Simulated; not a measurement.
# IrP, PBE +U: a self-consistent calculation at fixed positions

Program: an electronic-structure code (development build), plane waves with its own PAW datasets. The cell is a known structure type with other elements put in, at an estimated volume. It was generated, and needn't be a real material.

## Input

Lengths are in Å, energies in eV and positions fractional. Keys for the starting density, mixing and convergence are left out.

```yaml
crystal:
  lattice:
    - [0.0, 2.58100303, 2.58100303]
    - [2.58100303, 0.0, 2.58100303]
    - [2.58100303, 2.58100303, 0.0]
  atoms:
    - { symbol: Ir, position: [0.0, 0.0, 0.0], spin: 4.0 }
    - { symbol: P, position: [0.5, 0.5, 0.5] }
kpoints:
  mp_grid: { grid: [6, 6, 6], shift: [0.0, 0.0, 0.0] }
magnetization:
  spin_polarized: true
scf:
  occupations: { method: fermi_dirac, width: 0.0123 }
hamiltonian:
  pseudopotentials: { kind: paw }
  xc: pbe
  hubbard:
    projectors: all-electron-ortho-atomic
    sites: [{ species: Ir, l: d, u_eff: 3.04 }]
basis:
  ecutwfc: 420
```

## Result

- Free energy: -12688.3730 eV per cell, -6344.1865 eV per atom (its zero depends on the PAW datasets)
- Energy extrapolated to zero smearing: -12688.3727 eV per cell
- Valence electrons: 22
- k-points at the start of the run: 16
- Spin: collinear, with every site's spin moment under 0.01 μB

Electrons near each atom are the smooth valence density's integral over a sphere (radii in Å: Ir 1.40, P 1.39). The spheres may overlap, only waves up to 11 Å⁻¹ are summed, and the values aren't ionic charges.

| Atom | Electrons |
|---|---|
| Ir 1 | 15.92 |
| P 2 | 4.49 |

Eigenvalues of the Hubbard occupation matrices (spin up; spin down):

- Ir 1 5d: 0.63 0.63 0.93 0.93 0.93; 0.63 0.63 0.93 0.93 0.93

Long-wave Fourier components of the smooth valence density, as its integral over the cell times exp(-iG·r), in electrons:

| h k l | d, Å | Re | Im |
|---|---|---|---|
| 0 1 0 | 2.980 | 8.27 | 0.00 |
| 1 0 0 | 2.980 | 8.27 | 0.00 |
| 1 1 1 | 2.980 | 8.27 | 0.00 |
| 0 0 1 | 2.980 | 8.27 | 0.00 |
| 0 1 1 | 2.581 | 9.49 | 0.00 |
| 1 0 1 | 2.581 | 9.49 | 0.00 |
| 1 1 0 | 2.581 | 9.49 | 0.00 |
| 0 1 -1 | 1.825 | 4.87 | 0.00 |
| 1 0 -1 | 1.825 | 4.87 | 0.00 |
| 1 1 2 | 1.825 | 4.87 | 0.00 |
| 1 2 1 | 1.825 | 4.87 | 0.00 |
| 1 -1 0 | 1.825 | 4.87 | 0.00 |
| 2 1 1 | 1.825 | 4.87 | 0.00 |
| 0 2 1 | 1.556 | 3.35 | 0.00 |

This state isn't known to be the ground state.
